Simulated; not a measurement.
# O2S2Cu4, a composed functional: a self-consistent calculation at fixed positions

Program: an electronic-structure code (development build), plane waves with its own PAW datasets. The cell is a known structure type with other elements put in, then strained and with its atoms displaced. It was generated, and needn't be a real material.

## Input

Lengths are in Å, energies in eV and positions fractional. Keys for the starting density, mixing and convergence are left out.

```yaml
crystal:
  lattice:
    - [3.583908, 0.019369, -0.013072]
    - [0.019369, 3.669481, -0.023147]
    - [-0.027988, -0.049558, 7.256437]
  atoms:
    - { symbol: O, position: [0.764563, 0.17087, 0.993495] }
    - { symbol: O, position: [0.218118, 0.755081, 0.975386] }
    - { symbol: S, position: [0.204418, 0.222144, 0.697665] }
    - { symbol: S, position: [0.723851, 0.755943, 0.341029] }
    - { symbol: Cu, position: [0.239785, 0.24395, 0.117968] }
    - { symbol: Cu, position: [0.708705, 0.753161, 0.829234] }
    - { symbol: Cu, position: [0.736179, 0.294867, 0.493354] }
    - { symbol: Cu, position: [0.265857, 0.716927, 0.486489] }
kpoints:
  mp_grid: { grid: [5, 5, 3], shift: [0.0, 0.5, 0.5] }
magnetization:
  spin_polarized: false
scf:
  occupations: { method: fermi_dirac }
  lower_state_search: "off"
hamiltonian:
  pseudopotentials: { kind: paw }
  xc: { exchange: { rpbe: 0.3, pbe: 0.7 }, correlation: lyp }
basis:
  ecutwfc: 420
```

## Result

- Free energy: -29446.6600 eV per cell, -3680.8325 eV per atom (its zero depends on the PAW datasets)
- Energy extrapolated to zero smearing: -29446.5509 eV per cell
- Valence electrons: 100
- k-points at the start of the run: 38
- Spin: not polarised

Electrons near each atom are the smooth valence density's integral over a sphere (radii in Å: O 0.95, S 1.32, Cu 1.40). The spheres may overlap, only waves up to 11 Å⁻¹ are summed, and the values aren't ionic charges.

| Atom | Electrons |
|---|---|
| O 1 | 5.56 |
| O 2 | 5.53 |
| S 3 | 5.43 |
| S 4 | 6.01 |
| Cu 5 | 18.56 |
| Cu 6 | 18.57 |
| Cu 7 | 19.36 |
| Cu 8 | 19.43 |

Long-wave Fourier components of the smooth valence density, as its integral over the cell times exp(-iG·r), in electrons:

| h k l | d, Å | Re | Im |
|---|---|---|---|
| 0 0 1 | 7.256 | -7.16 | 3.03 |
| 0 1 0 | 3.669 | -3.53 | 0.98 |
| 0 0 2 | 3.628 | 29.4 | 4.42 |
| 1 0 0 | 3.584 | -4.12 | -0.23 |
| 0 1 -1 | 3.292 | 27.9 | -5.13 |
| 0 1 1 | 3.257 | -7.90 | -3.45 |
| 1 0 -1 | 3.223 | 20.7 | -2.17 |
| 1 0 1 | 3.204 | -14.8 | -7.16 |
| 0 1 -2 | 2.597 | 24.9 | -6.38 |
| 1 1 0 | 2.577 | 4.03 | -4.64 |
| 0 1 2 | 2.563 | -34.5 | -8.47 |
| 1 0 -2 | 2.559 | 25.3 | -2.74 |
| 1 -1 0 | 2.550 | -2.38 | 5.16 |
| 1 0 2 | 2.540 | -24.7 | -11.6 |

This state isn't known to be the ground state.
